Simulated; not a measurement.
# Ba4Ag8S7, r2SCAN: a self-consistent calculation at fixed positions

Program: an electronic-structure code (development build), plane waves with its own PAW datasets. The cell is a crystal's, with a point defect. It was generated, and needn't be a real material.

## Input

Lengths are in Å, energies in eV and positions fractional. Keys for the starting density, mixing and convergence are left out.

```yaml
crystal:
  lattice:
    - [6.707263, 3.792103, -0.000254]
    - [-4.514331, 7.658375, -0.013646]
    - [0.005387, -0.009812, 7.314715]
  atoms:
    - { symbol: Ba, position: [0.00844, 0.008671, 0.01069] }
    - { symbol: Ba, position: [0.98704, 0.480971, 0.991837] }
    - { symbol: Ba, position: [0.509519, 0.246087, 0.000875] }
    - { symbol: Ba, position: [0.491505, 0.751841, 0.00501] }
    - { symbol: Ag, position: [0.156344, 0.25539, 0.637229] }
    - { symbol: Ag, position: [0.14917, 0.759979, 0.64774] }
    - { symbol: Ag, position: [0.677041, 0.004605, 0.668354] }
    - { symbol: Ag, position: [0.652779, 0.49416, 0.619211] }
    - { symbol: Ag, position: [0.333617, 0.509824, 0.367055] }
    - { symbol: Ag, position: [0.33521, 0.995936, 0.376266] }
    - { symbol: Ag, position: [0.846373, 0.272127, 0.3875] }
    - { symbol: Ag, position: [0.839963, 0.754772, 0.36319] }
    - { symbol: S, position: [0.164667, 0.244197, 0.27142] }
    - { symbol: S, position: [0.675517, 0.98756, 0.249356] }
    - { symbol: S, position: [0.679894, 0.501839, 0.251667] }
    - { symbol: S, position: [0.314602, 0.50139, 0.765348] }
    - { symbol: S, position: [0.3521, 0.968685, 0.760278] }
    - { symbol: S, position: [0.789275, 0.226086, 0.746613] }
    - { symbol: S, position: [0.837051, 0.762766, 0.735134] }
kpoints:
  mp_grid: { grid: [3, 2, 3], shift: [0.0, 0.0, 0.5] }
magnetization:
  spin_polarized: false
scf:
  occupations: { method: fermi_dirac }
  lower_state_search: "off"
hamiltonian:
  pseudopotentials: { kind: paw }
  xc: r2scan
basis:
  ecutwfc: 500
```

## Result

- Free energy: -91045.9597 eV per cell, -4791.8926 eV per atom (its zero depends on the PAW datasets)
- Energy extrapolated to zero smearing: -91045.9504 eV per cell
- Valence electrons: 234
- k-points at the start of the run: 10
- Spin: not polarised

Electrons near each atom are the smooth valence density's integral over a sphere (radii in Å: Ba 1.40, Ag 1.40, S 1.32). The spheres may overlap, only waves up to 11 Å⁻¹ are summed, and the values aren't ionic charges.

| Atom | Electrons |
|---|---|
| Ba 1 | 7.36 |
| Ba 2 | 7.36 |
| Ba 3 | 7.38 |
| Ba 4 | 7.38 |
| Ag 5 | 17.91 |
| Ag 6 | 18.00 |
| Ag 7 | 18.21 |
| Ag 8 | 17.91 |
| Ag 9 | 17.88 |
| Ag 10 | 17.89 |
| Ag 11 | 17.97 |
| Ag 12 | 17.95 |
| S 13 | 5.32 |
| S 14 | 5.30 |
| S 15 | 5.33 |
| S 16 | 5.30 |
| S 17 | 5.36 |
| S 18 | 5.51 |
| S 19 | 5.34 |

Long-wave Fourier components of the smooth valence density, as its integral over the cell times exp(-iG·r), in electrons:

| h k l | d, Å | Re | Im |
|---|---|---|---|
| 0 1 0 | 8.888 | 0.34 | -4.67 |
| 1 0 0 | 7.704 | 0.72 | 6.16 |
| 0 0 1 | 7.315 | -61.3 | 9.36 |
| 1 -1 0 | 5.874 | 1.60 | 3.28 |
| 1 1 0 | 5.770 | -0.61 | -3.05 |
| 0 1 -1 | 5.657 | 6.63 | -4.13 |
| 0 1 1 | 5.640 | 2.67 | 6.68 |
| 1 0 -1 | 5.305 | -5.44 | -2.22 |
| 1 0 1 | 5.304 | -2.09 | 1.75 |
| 1 -1 1 | 4.585 | -3.16 | -4.05 |
| 1 -1 -1 | 4.576 | -1.39 | 10.6 |
| 1 1 -1 | 4.535 | 6.86 | -2.17 |
| 1 1 1 | 4.526 | -11.8 | 10.7 |
| 0 2 0 | 4.444 | 4.51 | 9.16 |

This state isn't known to be the ground state.
